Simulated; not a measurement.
# Rh3LuB, r2SCANh: a self-consistent calculation at fixed positions

Program: an electronic-structure code (development build), plane waves with its own PAW datasets. The cell matches entry 1511231 of the Crystallography Open Database, at 1.042 times its volume per atom.

## Input

Lengths are in Å, energies in eV and positions fractional. Keys for the starting density, mixing and convergence are left out.

```yaml
crystal:
  lattice:
    - [4.177022, 0.0, 0.0]
    - [0.0, 4.177022, 0.0]
    - [0.0, 0.0, 4.177022]
  atoms:
    - { symbol: Rh, position: [0.0, 0.5, 0.5], spin: 1.0 }
    - { symbol: Rh, position: [0.5, 0.0, 0.5], spin: 1.0 }
    - { symbol: Rh, position: [0.5, 0.5, 0.0], spin: 1.0 }
    - { symbol: Lu, position: [0.0, 0.0, 0.0] }
    - { symbol: B, position: [0.5, 0.5, 0.5] }
kpoints:
  mp_grid: { grid: [3, 3, 3], shift: [0, 0, 0] }
magnetization:
  spin_polarized: true
scf:
  occupations: { method: methfessel_paxton, width: 0.0114 }
hamiltonian:
  pseudopotentials: { kind: paw }
  xc: r2scanh
basis:
  ecutwfc: 500
```

## Result

The hybrid ran on the mesh above. Its free energy and density were then corrected to a 4×4×4 mesh, by adding the change that an r2SCAN run showed between the two meshes.

- Free energy: -34146.7983 eV per cell, -6829.3597 eV per atom (its zero depends on the PAW datasets)
- Valence electrons: 79
- Spin: collinear
- Total spin moment of the cell: about 0.1 μB

Electrons near each atom are the smooth valence density's integral over a sphere (radii in Å: Rh 1.40, Lu 1.40, B 1.15). The spheres may overlap, only waves up to 11 Å⁻¹ are summed, and the values aren't ionic charges. The spin moments are the program's own, from other spheres that don't overlap.

| Atom | Electrons | Spin moment, μB |
|---|---|---|
| Rh 1 | 16.51 | 0.07 |
| Rh 2 | 16.51 | 0.07 |
| Rh 3 | 16.51 | 0.07 |
| Lu 4 | 22.90 | -0.01 |
| B 5 | 3.44 | -0.01 |

Long-wave Fourier components of the smooth valence density, as its integral over the cell times exp(-iG·r), in electrons:

| h k l | d, Å | Re | Im |
|---|---|---|---|
| 0 0 1 | 4.177 | 4.85 | 0.00 |
| 0 1 0 | 4.177 | 4.85 | 0.00 |
| 1 0 0 | 4.177 | 4.85 | 0.00 |
| 0 1 1 | 2.954 | 7.68 | 0.00 |
| 0 1 -1 | 2.954 | 7.69 | 0.00 |
| 1 0 1 | 2.954 | 7.69 | 0.00 |
| 1 0 -1 | 2.954 | 7.69 | 0.00 |
| 1 1 0 | 2.954 | 7.69 | 0.00 |
| 1 -1 0 | 2.954 | 7.69 | 0.00 |
| 1 1 1 | 2.412 | 39.7 | 0.00 |
| 1 1 -1 | 2.412 | 39.7 | 0.00 |
| 1 -1 1 | 2.412 | 39.7 | 0.00 |
| 1 -1 -1 | 2.412 | 39.7 | 0.00 |
| 0 0 2 | 2.088 | 34.9 | 0.00 |

This state isn't known to be the ground state.
